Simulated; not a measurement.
# S8Pd2U4, a composed functional: a self-consistent calculation at fixed positions

Program: an electronic-structure code (development build), plane waves with its own PAW datasets. The cell matches entry 1529792 of the Crystallography Open Database, at 1.036 times its volume per atom.

## Input

Lengths are in Å, energies in eV and positions fractional. Keys for the starting density, mixing and convergence are left out.

```yaml
crystal:
  lattice:
    - [0.0, 6.65205874, 4.2402574]
    - [5.42617356, 0.0, 4.2402574]
    - [5.42617356, 6.65205874, 0.0]
  atoms:
    - { symbol: S, position: [0.7435, 0.5503, 0.0083] }
    - { symbol: S, position: [0.5503, 0.7435, 0.6979] }
    - { symbol: S, position: [0.5521, 0.2417, 0.6997] }
    - { symbol: S, position: [0.2417, 0.5521, 0.5065] }
    - { symbol: Pd, position: [0.0, 0.0, 0.0] }
    - { symbol: Pd, position: [0.25, 0.25, 0.25] }
    - { symbol: U, position: [0.3745, 0.8355, 0.0701] }
    - { symbol: U, position: [0.8355, 0.3745, 0.7199] }
    - { symbol: U, position: [0.5301, 0.1799, 0.4145] }
    - { symbol: U, position: [0.1799, 0.5301, 0.8755] }
    - { symbol: S, position: [0.9975, 0.1163, 0.2233] }
    - { symbol: S, position: [0.1163, 0.9975, 0.6629] }
    - { symbol: S, position: [0.5871, 0.0267, 0.1337] }
    - { symbol: S, position: [0.0267, 0.5871, 0.2525] }
kpoints:
  mp_grid: { grid: [3, 3, 3], shift: [0.5, 0.0, 0.5] }
magnetization:
  spin_polarized: false
scf:
  occupations: { method: fermi_dirac }
  lower_state_search: "off"
hamiltonian:
  pseudopotentials: { kind: paw }
  xc: { exchange: slater, correlation: none }
basis:
  ecutwfc: 420
```

## Result

- Free energy: -73941.3931 eV per cell, -5281.5281 eV per atom (its zero depends on the PAW datasets)
- Energy extrapolated to zero smearing: -73940.6817 eV per cell
- Valence electrons: 140
- k-points at the start of the run: 8
- Spin: not polarised

Electrons near each atom are the smooth valence density's integral over a sphere (radii in Å: S 1.32, Pd 1.40, U 1.40). The spheres may overlap, only waves up to 11 Å⁻¹ are summed, and the values aren't ionic charges.

| Atom | Electrons |
|---|---|
| S 1 | 5.35 |
| S 2 | 5.35 |
| S 3 | 5.35 |
| S 4 | 5.35 |
| Pd 5 | 17.33 |
| Pd 6 | 17.33 |
| U 7 | 10.79 |
| U 8 | 10.79 |
| U 9 | 10.79 |
| U 10 | 10.79 |
| S 11 | 5.38 |
| S 12 | 5.38 |
| S 13 | 5.38 |
| S 14 | 5.38 |

Long-wave Fourier components of the smooth valence density, as the integral over the cell of the density times exp(-iG·r), in electrons:

| h k l | d, Å | Re | Im |
|---|---|---|---|
| 0 0 1 | 5.971 | 20.4 | -7.90 |
| 0 1 0 | 5.971 | 7.90 | -20.4 |
| 1 0 0 | 5.971 | 7.90 | -20.4 |
| 1 1 1 | 5.971 | 20.4 | 7.90 |
| 1 1 2 | 4.205 | 0.98 | 0.00 |
| 1 -1 0 | 4.205 | 0.98 | 0.00 |
| 1 0 2 | 3.695 | 5.95 | 7.46 |
| 1 -1 1 | 3.695 | 7.46 | -5.95 |
| 2 0 1 | 3.695 | 7.46 | 5.95 |
| 2 1 2 | 3.695 | 5.95 | -7.46 |
| 2 1 1 | 3.576 | 21.3 | 23.3 |
| 0 1 -1 | 3.576 | 21.3 | 23.3 |
| 1 2 1 | 3.341 | 28.5 | -5.23 |
| 1 0 -1 | 3.341 | 28.5 | -5.23 |

This state isn't known to be the ground state.
